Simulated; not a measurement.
# Rb3F6Tl, PBEsol: a self-consistent calculation at fixed positions

Program: an electronic-structure code (development build), plane waves with its own PAW datasets. The cell is strained, with displaced atoms. It was generated, and needn't be a real material.

## Input

Lengths are in Å, energies in eV and positions fractional. Keys for the starting density, mixing and convergence are left out.

```yaml
crystal:
  lattice:
    - [0.037368, 6.819474, -0.005804]
    - [6.583189, 0.037368, 0.101855]
    - [3.236734, 3.432612, -4.580623]
  atoms:
    - { symbol: Rb, position: [0.493527, 0.515513, 0.002827] }
    - { symbol: F, position: [0.217908, 0.205672, 0.565457] }
    - { symbol: F, position: [0.791071, 0.780406, 0.410489] }
    - { symbol: Rb, position: [0.75755, 0.255255, 0.492636] }
    - { symbol: Rb, position: [0.25344, 0.751332, 0.512184] }
    - { symbol: F, position: [0.982508, 0.290979, 0.003124] }
    - { symbol: F, position: [0.26995, 0.984187, 0.014308] }
    - { symbol: F, position: [0.998704, 0.71625, 0.9927] }
    - { symbol: F, position: [0.707407, 0.991054, 0.991461] }
    - { symbol: Tl, position: [0.99135, 0.983522, 0.014065] }
kpoints:
  mp_grid: { grid: [4, 4, 4], shift: [0.5, 0.5, 0.5] }
magnetization:
  spin_polarized: false
scf:
  occupations: { method: fermi_dirac, width: 0.0347 }
  lower_state_search: "off"
hamiltonian:
  pseudopotentials: { kind: paw }
  xc: pbesol
basis:
  ecutwfc: 420
```

## Result

- Free energy: -25752.2357 eV per cell, -2575.2236 eV per atom (its zero depends on the PAW datasets)
- Energy extrapolated to zero smearing: -25752.2357 eV per cell
- Valence electrons: 82
- k-points at the start of the run: 32
- Spin: not polarised

Electrons near each atom are the smooth valence density's integral over a sphere (radii in Å: Rb 1.40, F 0.96, Tl 1.40). The spheres may overlap, only waves up to 11 Å⁻¹ are summed, and the values aren't ionic charges.

| Atom | Electrons |
|---|---|
| Rb 1 | 7.45 |
| F 2 | 6.71 |
| F 3 | 6.82 |
| Rb 4 | 7.47 |
| Rb 5 | 7.48 |
| F 6 | 6.74 |
| F 7 | 6.78 |
| F 8 | 6.84 |
| F 9 | 6.73 |
| Tl 10 | 12.72 |

Long-wave Fourier components of the smooth valence density, as its integral over the cell times exp(-iG·r), in electrons:

| h k l | d, Å | Re | Im |
|---|---|---|---|
| 1 0 1 | 5.495 | 17.3 | 0.48 |
| 1 0 0 | 5.484 | 17.4 | 0.77 |
| 0 1 0 | 5.444 | 16.7 | 2.89 |
| 0 1 1 | 5.285 | 15.9 | 2.18 |
| 1 1 1 | 4.762 | 10.2 | 1.70 |
| 1 -1 0 | 4.709 | 9.62 | -0.61 |
| 0 0 1 | 4.627 | 17.7 | -1.66 |
| 2 0 1 | 3.410 | 35.4 | 0.11 |
| 1 1 0 | 3.354 | 7.11 | -0.19 |
| 1 -1 1 | 3.340 | 5.08 | -0.92 |
| 0 2 1 | 3.290 | 34.3 | 3.17 |
| 1 1 2 | 3.284 | 4.84 | -3.63 |
| 1 -1 -1 | 3.262 | 5.75 | 2.27 |
| 2 1 1 | 2.900 | -6.43 | -1.09 |

This state isn't known to be the ground state.
